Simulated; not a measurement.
# LaH2, r2SCAN: a self-consistent calculation at fixed positions

Program: an electronic-structure code (development build), plane waves with its own PAW datasets. The cell is a known structure type with other elements put in, at an estimated volume. It was generated, and needn't be a real material.

## Input

Lengths are in Å, energies in eV and positions fractional. Keys for the starting density, mixing and convergence are left out.

```yaml
crystal:
  lattice:
    - [0.0, 2.750054, 2.750054]
    - [2.750054, 0.0, 2.750054]
    - [2.750054, 2.750054, 0.0]
  atoms:
    - { symbol: La, position: [0.0, 0.0, 0.0] }
    - { symbol: H, position: [0.25, 0.25, 0.25] }
    - { symbol: H, position: [0.75, 0.75, 0.75] }
kpoints:
  mp_grid: { grid: [6, 6, 6], shift: [0.0, 0.0, 0.0] }
magnetization:
  spin_polarized: false
scf:
  occupations: { method: gaussian, width: 0.1855 }
  lower_state_search: "off"
hamiltonian:
  pseudopotentials: { kind: paw }
  xc: r2scan
basis:
  ecutwfc: 500
```

## Result

- Free energy: -6298.7183 eV per cell, -2099.5728 eV per atom (its zero depends on the PAW datasets)
- Energy extrapolated to zero smearing: -6298.7150 eV per cell
- Valence electrons: 13
- k-points at the start of the run: 16
- Spin: not polarised

Electrons near each atom are the smooth valence density's integral over a sphere (radii in Å: La 1.40, H 0.66). The spheres may overlap, only waves up to 11 Å⁻¹ are summed, and the values aren't ionic charges.

| Atom | Electrons |
|---|---|
| La 1 | 8.21 |
| H 2 | 0.70 |
| H 3 | 0.70 |

Long-wave Fourier components of the smooth valence density, as its integral over the cell times exp(-iG·r), in electrons:

| h k l | d, Å | Re | Im |
|---|---|---|---|
| 0 0 1 | 3.175 | 4.34 | 0.00 |
| 0 1 0 | 3.175 | 4.34 | 0.00 |
| 1 0 0 | 3.175 | 4.34 | 0.00 |
| 1 1 1 | 3.175 | 4.34 | 0.00 |
| 0 1 1 | 2.750 | 1.96 | 0.00 |
| 1 0 1 | 2.750 | 1.96 | 0.00 |
| 1 1 0 | 2.750 | 1.96 | 0.00 |
| 0 1 -1 | 1.945 | 2.26 | 0.00 |
| 1 0 -1 | 1.945 | 2.26 | 0.00 |
| 1 1 2 | 1.945 | 2.26 | 0.00 |
| 1 2 1 | 1.945 | 2.26 | 0.00 |
| 1 -1 0 | 1.945 | 2.26 | 0.00 |
| 2 1 1 | 1.945 | 2.26 | 0.00 |
| 0 1 2 | 1.658 | 0.48 | 0.00 |

This state isn't known to be the ground state.
